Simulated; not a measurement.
# Tb2O4, LDA: a self-consistent calculation at fixed positions

Program: an electronic-structure code (development build), plane waves with its own PAW datasets. The cell is a known structure type with other elements put in, at an estimated volume. It was generated, and needn't be a real material.

## Input

Lengths are in Å, energies in eV and positions fractional. Keys for the starting density, mixing and convergence are left out.

```yaml
crystal:
  lattice:
    - [2.60907318, 2.60907318, 0.0]
    - [-2.60907318, 2.60907318, 0.0]
    - [0.0, 0.0, 5.21814635]
  atoms:
    - { symbol: Tb, position: [0.0, 0.0, 0.0], spin: -1.0 }
    - { symbol: Tb, position: [0.5, 0.5, 0.5], spin: 1.0 }
    - { symbol: O, position: [0.5, 0.0, 0.25] }
    - { symbol: O, position: [0.0, 0.5, 0.75] }
    - { symbol: O, position: [0.5, 0.0, 0.75] }
    - { symbol: O, position: [0.0, 0.5, 0.25] }
kpoints:
  mp_grid: { grid: [5, 5, 4], shift: [0.5, 0.5, 0.0] }
magnetization:
  spin_polarized: true
scf:
  occupations: { method: fermi_dirac }
hamiltonian:
  pseudopotentials: { kind: paw }
  xc: lda
basis:
  ecutwfc: 420
```

## Result

- Free energy: -21697.7858 eV per cell, -3616.2976 eV per atom (its zero depends on the PAW datasets)
- Valence electrons: 62
- Spin: collinear
- Total spin moment of the cell: about 0.0 μB

Electrons near each atom are the smooth valence density's integral over a sphere (radii in Å: Tb 1.40, O 0.95). The spheres may overlap, only waves up to 11 Å⁻¹ are summed, and the values aren't ionic charges. The spin moments are the program's own, from other spheres that don't overlap.

| Atom | Electrons | Spin moment, μB |
|---|---|---|
| Tb 1 | 17.00 | -6.21 |
| Tb 2 | 17.00 | 6.21 |
| O 3 | 5.68 | 0.00 |
| O 4 | 5.68 | 0.00 |
| O 5 | 5.68 | 0.00 |
| O 6 | 5.68 | 0.00 |

Long-wave Fourier components of the smooth valence density, as its integral over the cell times exp(-iG·r), in electrons:

| h k l | d, Å | Re | Im |
|---|---|---|---|
| 0 1 1 | 3.013 | 23.0 | 0.00 |
| 0 1 -1 | 3.013 | 23.0 | 0.00 |
| 1 0 1 | 3.013 | 23.0 | 0.00 |
| 1 0 -1 | 3.013 | 23.0 | 0.00 |
| 1 1 0 | 2.609 | 4.01 | 0.00 |
| 1 -1 0 | 2.609 | 4.01 | 0.00 |
| 0 0 2 | 2.609 | 4.01 | 0.00 |
| 0 2 0 | 1.845 | 24.0 | 0.00 |
| 2 0 0 | 1.845 | 24.0 | 0.00 |
| 1 1 2 | 1.845 | 24.0 | 0.00 |
| 1 1 -2 | 1.845 | 24.0 | 0.00 |
| 1 -1 2 | 1.845 | 24.0 | 0.00 |
| 1 -1 -2 | 1.845 | 24.0 | 0.00 |
| 1 2 1 | 1.573 | 9.97 | 0.00 |

This state isn't known to be the ground state. An open f shell has many self-consistent states, and a run often ends in a higher one.
